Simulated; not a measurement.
# SrRuO4, PBE: a self-consistent calculation at fixed positions

Program: an electronic-structure code (development build), plane waves with its own PAW datasets. The cell is a crystal's, with a point defect. It was generated, and needn't be a real material.

## Input

Lengths are in Å, energies in eV and positions fractional. Keys for the starting density, mixing and convergence are left out.

```yaml
crystal:
  lattice:
    - [0.010889, 3.736961, 0.004871]
    - [3.744112, 0.010889, -0.021576]
    - [1.912966, 1.865919, -6.181369]
  atoms:
    - { symbol: Sr, position: [0.630899, 0.644589, 0.707115] }
    - { symbol: Ru, position: [0.01042, 0.009901, 0.000756] }
    - { symbol: O, position: [0.507462, 0.004225, 0.993944] }
    - { symbol: O, position: [0.997211, 0.497832, 0.002572] }
    - { symbol: O, position: [0.142812, 0.153123, 0.675698] }
    - { symbol: O, position: [0.834146, 0.833793, 0.330993] }
kpoints:
  mp_grid: { grid: [5, 5, 3], shift: [0.0, 0.0, 0.0] }
magnetization:
  spin_polarized: false
scf:
  occupations: { method: gaussian, width: 0.0207 }
  lower_state_search: "off"
hamiltonian:
  pseudopotentials: { kind: paw }
  xc: pbe
basis:
  ecutwfc: 420
```

## Result

- Free energy: -11690.5012 eV per cell, -1948.4169 eV per atom (its zero depends on the PAW datasets)
- Energy extrapolated to zero smearing: -11690.4995 eV per cell
- Valence electrons: 50
- k-points at the start of the run: 38
- Spin: not polarised

Electrons near each atom are the smooth valence density's integral over a sphere (radii in Å: Sr 1.40, Ru 1.40, O 0.95). The spheres may overlap, only waves up to 11 Å⁻¹ are summed, and the values aren't ionic charges.

| Atom | Electrons |
|---|---|
| Sr 1 | 8.17 |
| Ru 2 | 16.23 |
| O 3 | 5.79 |
| O 4 | 5.78 |
| O 5 | 5.59 |
| O 6 | 5.45 |

Long-wave Fourier components of the smooth valence density, as its integral over the cell times exp(-iG·r), in electrons:

| h k l | d, Å | Re | Im |
|---|---|---|---|
| 0 0 1 | 6.173 | 17.5 | 7.78 |
| 0 1 1 | 3.594 | 12.2 | -4.99 |
| 1 0 0 | 3.579 | 12.4 | 4.03 |
| 1 0 1 | 3.574 | 12.3 | -5.17 |
| 0 1 0 | 3.571 | 12.5 | 3.67 |
| 0 0 2 | 3.086 | 9.24 | -2.02 |
| 0 1 2 | 2.785 | 4.22 | -1.87 |
| 1 0 -1 | 2.770 | 4.09 | 1.11 |
| 1 0 2 | 2.763 | 4.29 | -2.27 |
| 0 1 -1 | 2.753 | 4.15 | 0.17 |
| 1 1 1 | 2.653 | 12.2 | 0.16 |
| 1 -1 0 | 2.637 | 12.2 | 0.64 |
| 1 1 2 | 2.443 | -5.43 | 1.96 |
| 1 -1 -1 | 2.434 | -3.90 | -3.50 |

This state isn't known to be the ground state.
